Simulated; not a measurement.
# SbS, PBE: a self-consistent calculation at fixed positions

Program: an electronic-structure code (development build), plane waves with its own PAW datasets. The cell is a known structure type with other elements put in, then strained and with its atoms displaced. It was generated, and needn't be a real material.

## Input

Lengths are in Å, energies in eV and positions fractional. Keys for the starting density, mixing and convergence are left out.

```yaml
crystal:
  lattice:
    - [0.038987, 2.801349, 2.836238]
    - [2.948028, -0.058777, 2.934002]
    - [2.977515, 2.9286, -0.088264]
  atoms:
    - { symbol: Sb, position: [0.0392, 0.969868, 0.035963] }
    - { symbol: S, position: [0.526904, 0.509318, 0.433015] }
kpoints:
  mp_grid: { grid: [6, 5, 5], shift: [0.0, 0.0, 0.0] }
magnetization:
  spin_polarized: false
scf:
  occupations: { method: fermi_dirac }
  lower_state_search: "off"
hamiltonian:
  pseudopotentials: { kind: paw }
  xc: pbe
basis:
  ecutwfc: 420
```

## Result

- Free energy: -7386.2638 eV per cell, -3693.1319 eV per atom (its zero depends on the PAW datasets)
- Energy extrapolated to zero smearing: -7386.2391 eV per cell
- Valence electrons: 21
- k-points at the start of the run: 76
- Spin: not polarised

Electrons near each atom are the smooth valence density's integral over a sphere (radii in Å: Sb 1.40, S 1.32). The spheres may overlap, only waves up to 11 Å⁻¹ are summed, and the values aren't ionic charges.

| Atom | Electrons |
|---|---|
| Sb 1 | 12.90 |
| S 2 | 5.21 |

Long-wave Fourier components of the smooth valence density, as its integral over the cell times exp(-iG·r), in electrons:

| h k l | d, Å | Re | Im |
|---|---|---|---|
| 0 0 1 | 3.468 | 6.63 | -3.48 |
| 0 1 0 | 3.422 | 6.40 | 2.01 |
| 1 1 1 | 3.330 | 6.17 | -3.23 |
| 1 0 0 | 3.271 | 6.21 | -1.80 |
| 0 1 1 | 2.943 | 11.0 | 0.59 |
| 1 1 0 | 2.925 | 11.0 | -1.06 |
| 1 0 1 | 2.889 | 10.0 | -3.23 |
| 0 1 -1 | 2.124 | 6.68 | 2.04 |
| 1 1 2 | 2.087 | 6.15 | -2.43 |
| 1 2 1 | 2.079 | 7.04 | -0.44 |
| 1 0 -1 | 2.070 | 6.86 | -0.64 |
| 1 -1 0 | 2.038 | 6.33 | -2.63 |
| 2 1 1 | 1.993 | 5.82 | -2.92 |
| 1 1 -1 | 1.796 | 4.76 | 1.15 |

This state isn't known to be the ground state.
